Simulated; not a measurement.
# FeWO6Sr2, r2SCAN: a self-consistent calculation at fixed positions

Program: an electronic-structure code (development build), plane waves with its own PAW datasets. The cell is a known structure type with other elements put in, at an estimated volume. It was generated, and needn't be a real material.

## Input

Lengths are in Å, energies in eV and positions fractional. Keys for the starting density, mixing and convergence are left out.

```yaml
crystal:
  lattice:
    - [0.0, 3.96912902, 3.96912902]
    - [3.96912902, 0.0, 3.96912902]
    - [3.96912902, 3.96912902, 0.0]
  atoms:
    - { symbol: Fe, position: [0.5, 0.5, 0.5] }
    - { symbol: W, position: [0.0, 0.0, 0.0] }
    - { symbol: O, position: [0.725, 0.275, 0.275] }
    - { symbol: O, position: [0.275, 0.725, 0.275] }
    - { symbol: O, position: [0.275, 0.725, 0.725] }
    - { symbol: O, position: [0.725, 0.275, 0.725] }
    - { symbol: O, position: [0.275, 0.275, 0.725] }
    - { symbol: O, position: [0.725, 0.725, 0.275] }
    - { symbol: Sr, position: [0.25, 0.25, 0.25] }
    - { symbol: Sr, position: [0.75, 0.75, 0.75] }
kpoints:
  mp_grid: { grid: [4, 4, 4], shift: [0.0, 0.0, 0.0] }
magnetization:
  spin_polarized: false
scf:
  occupations: { method: cold, width: 0.0829 }
  lower_state_search: "off"
hamiltonian:
  pseudopotentials: { kind: paw }
  xc: r2scan
basis:
  ecutwfc: 500
```

## Result

- Free energy: -25410.2464 eV per cell, -2541.0246 eV per atom (its zero depends on the PAW datasets)
- Energy extrapolated to zero smearing: -25410.2481 eV per cell
- Valence electrons: 86
- k-points at the start of the run: 8
- Spin: not polarised

Electrons near each atom are the smooth valence density's integral over a sphere (radii in Å: Fe 1.40, W 1.40, O 0.95, Sr 1.40). The spheres may overlap, only waves up to 11 Å⁻¹ are summed, and the values aren't ionic charges.

| Atom | Electrons |
|---|---|
| Fe 1 | 18.49 |
| W 2 | 12.07 |
| O 3 | 5.73 |
| O 4 | 5.73 |
| O 5 | 5.73 |
| O 6 | 5.73 |
| O 7 | 5.73 |
| O 8 | 5.73 |
| Sr 9 | 8.01 |
| Sr 10 | 8.01 |

Long-wave Fourier components of the smooth valence density, as its integral over the cell times exp(-iG·r), in electrons:

| h k l | d, Å | Re | Im |
|---|---|---|---|
| 0 0 1 | 4.583 | -8.43 | 0.00 |
| 0 1 0 | 4.583 | -8.43 | 0.00 |
| 1 0 0 | 4.583 | -8.43 | 0.00 |
| 1 1 1 | 4.583 | -8.43 | 0.00 |
| 0 1 1 | 3.969 | 20.6 | 0.00 |
| 1 0 1 | 3.969 | 20.6 | 0.00 |
| 1 1 0 | 3.969 | 20.6 | 0.00 |
| 0 1 -1 | 2.807 | 18.1 | 0.00 |
| 1 0 -1 | 2.807 | 18.1 | 0.00 |
| 1 1 2 | 2.807 | 18.1 | 0.00 |
| 1 2 1 | 2.807 | 18.1 | 0.00 |
| 1 -1 0 | 2.807 | 18.1 | 0.00 |
| 2 1 1 | 2.807 | 18.1 | 0.00 |
| 0 1 2 | 2.393 | -3.36 | 0.00 |

This state isn't known to be the ground state.
